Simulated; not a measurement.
# ScGe2, PBE: a self-consistent calculation at fixed positions

Program: an electronic-structure code (development build), plane waves with its own PAW datasets. The cell is a known structure type with other elements put in, at an estimated volume. It was generated, and needn't be a real material.

## Input

Lengths are in Å, energies in eV and positions fractional. Keys for the starting density, mixing and convergence are left out.

```yaml
crystal:
  lattice:
    - [1.872067, 3.242514, 0.0]
    - [-1.872067, 3.242514, 0.0]
    - [0.0, 0.0, 4.18392]
  atoms:
    - { symbol: Sc, position: [0.0, 0.0, 0.0] }
    - { symbol: Ge, position: [0.3333, 0.3334, 0.5] }
    - { symbol: Ge, position: [0.6666, 0.6667, 0.5] }
kpoints:
  mp_grid: { grid: [6, 6, 4], shift: [0.0, 0.0, 0.0] }
magnetization:
  spin_polarized: false
scf:
  occupations: { method: gaussian, width: 0.2108 }
  lower_state_search: "off"
hamiltonian:
  pseudopotentials: { kind: paw }
  xc: pbe
basis:
  ecutwfc: 420
```

## Result

- Free energy: -10724.7269 eV per cell, -3574.9090 eV per atom (its zero depends on the PAW datasets)
- Energy extrapolated to zero smearing: -10724.7132 eV per cell
- Valence electrons: 39
- k-points at the start of the run: 39
- Spin: not polarised

Electrons near each atom are the smooth valence density's integral over a sphere (radii in Å: Sc 1.40, Ge 1.40). The spheres may overlap, only waves up to 11 Å⁻¹ are summed, and the values aren't ionic charges.

| Atom | Electrons |
|---|---|
| Sc 1 | 9.63 |
| Ge 2 | 13.83 |
| Ge 3 | 13.83 |

Long-wave Fourier components of the smooth valence density, as its integral over the cell times exp(-iG·r), in electrons:

| h k l | d, Å | Re | Im |
|---|---|---|---|
| 0 0 1 | 4.184 | -14.6 | 0.00 |
| 0 1 0 | 3.243 | -3.41 | 0.00 |
| 1 0 0 | 3.243 | -3.41 | 0.00 |
| 1 1 0 | 3.243 | -3.40 | 0.00 |
| 0 1 1 | 2.563 | 14.2 | 0.00 |
| 0 1 -1 | 2.563 | 14.2 | 0.00 |
| 1 0 1 | 2.563 | 14.2 | 0.00 |
| 1 0 -1 | 2.563 | 14.2 | 0.00 |
| 1 1 1 | 2.563 | 14.2 | 0.00 |
| 1 1 -1 | 2.563 | 14.2 | 0.00 |
| 0 0 2 | 2.092 | 19.5 | 0.00 |
| 1 -1 0 | 1.872 | 17.5 | 0.01 |
| 1 2 0 | 1.872 | 17.5 | 0.00 |
| 2 1 0 | 1.872 | 17.5 | 0.00 |

This state isn't known to be the ground state.
